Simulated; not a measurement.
# Au4Be4, r2SCAN: a self-consistent calculation at fixed positions

Program: an electronic-structure code (development build), plane waves with its own PAW datasets. The cell is a known structure type with other elements put in, at an estimated volume. It was generated, and needn't be a real material.

## Input

Lengths are in Å, energies in eV and positions fractional. Keys for the starting density, mixing and convergence are left out.

```yaml
crystal:
  lattice:
    - [5.494433, 0.0, 0.0]
    - [0.0, 3.316731, 0.0]
    - [0.0, 0.0, 6.018807]
  atoms:
    - { symbol: Au, position: [0.177, 0.25, 0.5722] }
    - { symbol: Au, position: [0.323, 0.75, 0.0722] }
    - { symbol: Au, position: [0.677, 0.25, 0.9278] }
    - { symbol: Au, position: [0.823, 0.75, 0.4278] }
    - { symbol: Be, position: [0.0043, 0.25, 0.1906] }
    - { symbol: Be, position: [0.4957, 0.75, 0.6906] }
    - { symbol: Be, position: [0.5043, 0.25, 0.3094] }
    - { symbol: Be, position: [0.9957, 0.75, 0.8094] }
kpoints:
  mp_grid: { grid: [4, 5, 3], shift: [0.5, 0.5, 0.0] }
magnetization:
  spin_polarized: false
scf:
  occupations: { method: fermi_dirac }
  lower_state_search: "off"
hamiltonian:
  pseudopotentials: { kind: paw }
  xc: r2scan
basis:
  ecutwfc: 500
```

## Result

- Free energy: -53026.7065 eV per cell, -6628.3383 eV per atom (its zero depends on the PAW datasets)
- Energy extrapolated to zero smearing: -53026.6731 eV per cell
- Valence electrons: 84
- k-points at the start of the run: 12
- Spin: not polarised

Electrons near each atom are the smooth valence density's integral over a sphere (radii in Å: Au 1.40, Be 1.31). The spheres may overlap, only waves up to 11 Å⁻¹ are summed, and the values aren't ionic charges.

| Atom | Electrons |
|---|---|
| Au 1 | 18.08 |
| Au 2 | 18.08 |
| Au 3 | 18.08 |
| Au 4 | 18.08 |
| Be 5 | 2.00 |
| Be 6 | 2.00 |
| Be 7 | 2.00 |
| Be 8 | 2.00 |

Long-wave Fourier components of the smooth valence density, as its integral over the cell times exp(-iG·r), in electrons:

| h k l | d, Å | Re | Im |
|---|---|---|---|
| 1 0 1 | 4.058 | -21.4 | 0.00 |
| 1 0 -1 | 4.058 | -21.4 | 0.00 |
| 0 0 2 | 3.009 | 27.4 | 0.00 |
| 0 1 1 | 2.905 | 18.2 | 0.00 |
| 0 1 -1 | 2.905 | -18.2 | 0.00 |
| 2 0 0 | 2.747 | -24.7 | 0.00 |
| 1 0 2 | 2.639 | -29.2 | 0.00 |
| 1 0 -2 | 2.639 | 29.2 | 0.00 |
| 1 1 1 | 2.568 | 32.2 | 0.00 |
| 1 1 -1 | 2.568 | 32.2 | 0.00 |
| 1 -1 1 | 2.568 | -32.2 | 0.00 |
| 1 -1 -1 | 2.568 | -32.2 | 0.00 |
| 2 0 1 | 2.499 | 13.4 | 0.00 |
| 2 0 -1 | 2.499 | -13.4 | 0.00 |

This state isn't known to be the ground state.
